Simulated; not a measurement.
# H4LiFe2, PBEsol: a self-consistent calculation at fixed positions

Program: an electronic-structure code (development build), plane waves with its own PAW datasets. The cell is a crystal's, with a point defect. It was generated, and needn't be a real material.

## Input

Lengths are in Å, energies in eV and positions fractional. Keys for the starting density, mixing and convergence are left out.

```yaml
crystal:
  lattice:
    - [4.545548, 0.002066, 0.018508]
    - [-0.554553, 4.445702, 0.013137]
    - [0.011145, 0.009368, 2.724756]
  atoms:
    - { symbol: H, position: [0.993762, 0.9918, 0.951934] }
    - { symbol: Li, position: [0.734645, 0.761117, 0.447159] }
    - { symbol: H, position: [0.507651, 0.003262, 0.073441] }
    - { symbol: H, position: [0.010946, 0.507293, 0.606024] }
    - { symbol: H, position: [0.509728, 0.527319, 0.932627] }
    - { symbol: Fe, position: [0.173928, 0.710069, 0.979572], spin: 4, spin_axis: [0.00409, 0.00344, 0.99999] }
    - { symbol: Fe, position: [0.813794, 0.224625, 0.00285], spin: -4, spin_axis: [0.00409, 0.00344, 0.99999] }
kpoints:
  mp_grid: { grid: [4, 4, 7], shift: [0.5, 0.5, 0.5] }
magnetization:
  noncollinear: true
  spin_orbit: false
scf:
  occupations: { method: fermi_dirac }
hamiltonian:
  pseudopotentials: { kind: paw }
  xc: pbesol
basis:
  ecutwfc: 420
```

## Result

- Free energy: -9161.0624 eV per cell, -1308.7232 eV per atom (its zero depends on the PAW datasets)
- Energy extrapolated to zero smearing: -9161.0000 eV per cell
- Valence electrons: 39
- k-points at the start of the run: 56
- Spin: spinor wavefunctions
- Total spin moment of the cell: about (0.0, 0.0, -4.5) μB

Electrons near each atom are the smooth valence density's integral over a sphere (radii in Å: H 0.66, Li 1.40, Fe 1.40). The spheres may overlap, only waves up to 11 Å⁻¹ are summed, and the values aren't ionic charges. The spin moments are the program's own, under a smooth weight round each atom that overlaps its neighbours', so an atom can show some of a neighbour's spin and they needn't add up to the total.

| Atom | Electrons | Spin moment (x, y, z), μB |
|---|---|---|
| H 1 | 0.84 | 0.00, 0.00, -0.90 |
| Li 2 | 3.47 | 0.00, 0.00, -0.04 |
| H 3 | 0.67 | 0.00, 0.00, -0.43 |
| H 4 | 0.74 | 0.00, 0.00, -0.69 |
| H 5 | 0.62 | 0.00, 0.00, -0.23 |
| Fe 6 | 15.91 | -0.01, -0.01, -2.13 |
| Fe 7 | 15.93 | -0.01, -0.01, -2.12 |

Long-wave Fourier components of the smooth valence density, as its integral over the cell times exp(-iG·r), in electrons:

| h k l | d, Å | Re | Im |
|---|---|---|---|
| 1 0 0 | 4.511 | 11.3 | 2.82 |
| 0 1 0 | 4.446 | -1.00 | 2.24 |
| 1 -1 0 | 3.382 | -20.0 | 4.17 |
| 1 1 0 | 2.987 | 17.5 | 4.94 |
| 0 0 1 | 2.725 | 20.9 | 1.19 |
| 1 0 1 | 2.341 | 9.32 | 0.12 |
| 0 1 1 | 2.330 | -0.92 | -2.70 |
| 1 0 -1 | 2.323 | 5.65 | -2.09 |
| 0 1 -1 | 2.316 | 0.87 | -0.65 |
| 2 0 0 | 2.255 | -11.4 | -1.31 |
| 0 2 0 | 2.223 | -16.4 | -7.41 |
| 1 -1 1 | 2.123 | -16.3 | 1.32 |
| 1 -1 -1 | 2.120 | -17.1 | 3.82 |
| 2 -1 0 | 2.120 | -13.5 | 3.06 |

This state isn't known to be the ground state.
